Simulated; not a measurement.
# O8Be2K3Zr, revPBE: a self-consistent calculation at fixed positions

Program: an electronic-structure code (development build), plane waves with its own PAW datasets. The cell is a slab in vacuum. It was generated, and needn't be a real material.

## Input

Lengths are in Å, energies in eV and positions fractional. Keys for the starting density, mixing and convergence are left out.

```yaml
crystal:
  lattice:
    - [5.82049, 0.0, 0.0]
    - [-2.901781, -4.928572, 0.0]
    - [0.0, 0.0, 22.90630474]
  atoms:
    - { symbol: O, position: [0.752501, 0.136794, 0.56940263] }
    - { symbol: O, position: [0.315338, 0.161403, 0.57105931] }
    - { symbol: O, position: [0.770536, 0.648185, 0.57122002] }
    - { symbol: O, position: [0.166777, 0.819884, 0.37958927] }
    - { symbol: O, position: [0.156273, 0.324284, 0.37466076] }
    - { symbol: O, position: [0.639262, 0.832342, 0.379979] }
    - { symbol: O, position: [0.642821, 0.328435, 0.47791578] }
    - { symbol: O, position: [0.291424, 0.637934, 0.47664816] }
    - { symbol: Be, position: [0.65777, 0.334252, 0.54517658] }
    - { symbol: Be, position: [0.322744, 0.66218, 0.40315172] }
    - { symbol: K, position: [0.647173, 0.319089, 0.37107688] }
    - { symbol: K, position: [0.295334, 0.666809, 0.5792389] }
    - { symbol: Zr, position: [0.933579, 0.979509, 0.62892312] }
    - { symbol: K, position: [0.979425, 0.97759, 0.47880773] }
kpoints:
  mp_grid: { grid: [4, 4, 1], shift: [0.0, 0.5, 0.0] }
magnetization:
  spin_polarized: false
scf:
  occupations: { method: fermi_dirac }
  lower_state_search: "off"
hamiltonian:
  pseudopotentials: { kind: paw }
  xc: revpbe
efield:
  axis: 3
  dipole_correction: true
basis:
  ecutwfc: 420
```

## Result

- Free energy: -13540.6411 eV per cell, -967.1887 eV per atom (its zero depends on the PAW datasets)
- Energy extrapolated to zero smearing: -13540.2910 eV per cell
- Valence electrons: 91
- k-points at the start of the run: 8
- Spin: not polarised

Electrons near each atom are the smooth valence density's integral over a sphere (radii in Å: O 0.95, Be 1.31, K 1.40, Zr 1.40). The spheres may overlap, only waves up to 11 Å⁻¹ are summed, and the values aren't ionic charges.

| Atom | Electrons |
|---|---|
| O 1 | 5.62 |
| O 2 | 5.50 |
| O 3 | 5.61 |
| O 4 | 5.36 |
| O 5 | 5.30 |
| O 6 | 5.36 |
| O 7 | 5.48 |
| O 8 | 5.40 |
| Be 9 | 4.32 |
| Be 10 | 3.66 |
| K 11 | 7.87 |
| K 12 | 7.94 |
| Zr 13 | 9.90 |
| K 14 | 7.85 |

Long-wave Fourier components of the smooth valence density, as its integral over the cell times exp(-iG·r), in electrons:

| h k l | d, Å | Re | Im |
|---|---|---|---|
| 0 0 1 | 22.906 | -75.4 | -1.97 |
| 0 0 2 | 11.453 | 37.6 | 0.47 |
| 0 0 3 | 7.635 | 1.84 | 5.46 |
| 0 0 4 | 5.727 | -24.5 | -12.8 |
| 1 0 0 | 5.016 | 3.56 | 3.13 |
| 1 -1 0 | 5.008 | 5.34 | 1.28 |
| 0 1 0 | 4.929 | 7.64 | 1.44 |
| 1 0 1 | 4.900 | -4.54 | 3.12 |
| 1 0 -1 | 4.900 | 0.20 | -7.48 |
| 1 -1 1 | 4.893 | -5.51 | 5.68 |
| 1 -1 -1 | 4.893 | -1.78 | -6.87 |
| 0 1 1 | 4.818 | -7.58 | 4.93 |
| 0 1 -1 | 4.818 | -3.26 | -7.69 |
| 1 0 2 | 4.595 | 2.63 | -6.20 |

This state isn't known to be the ground state.
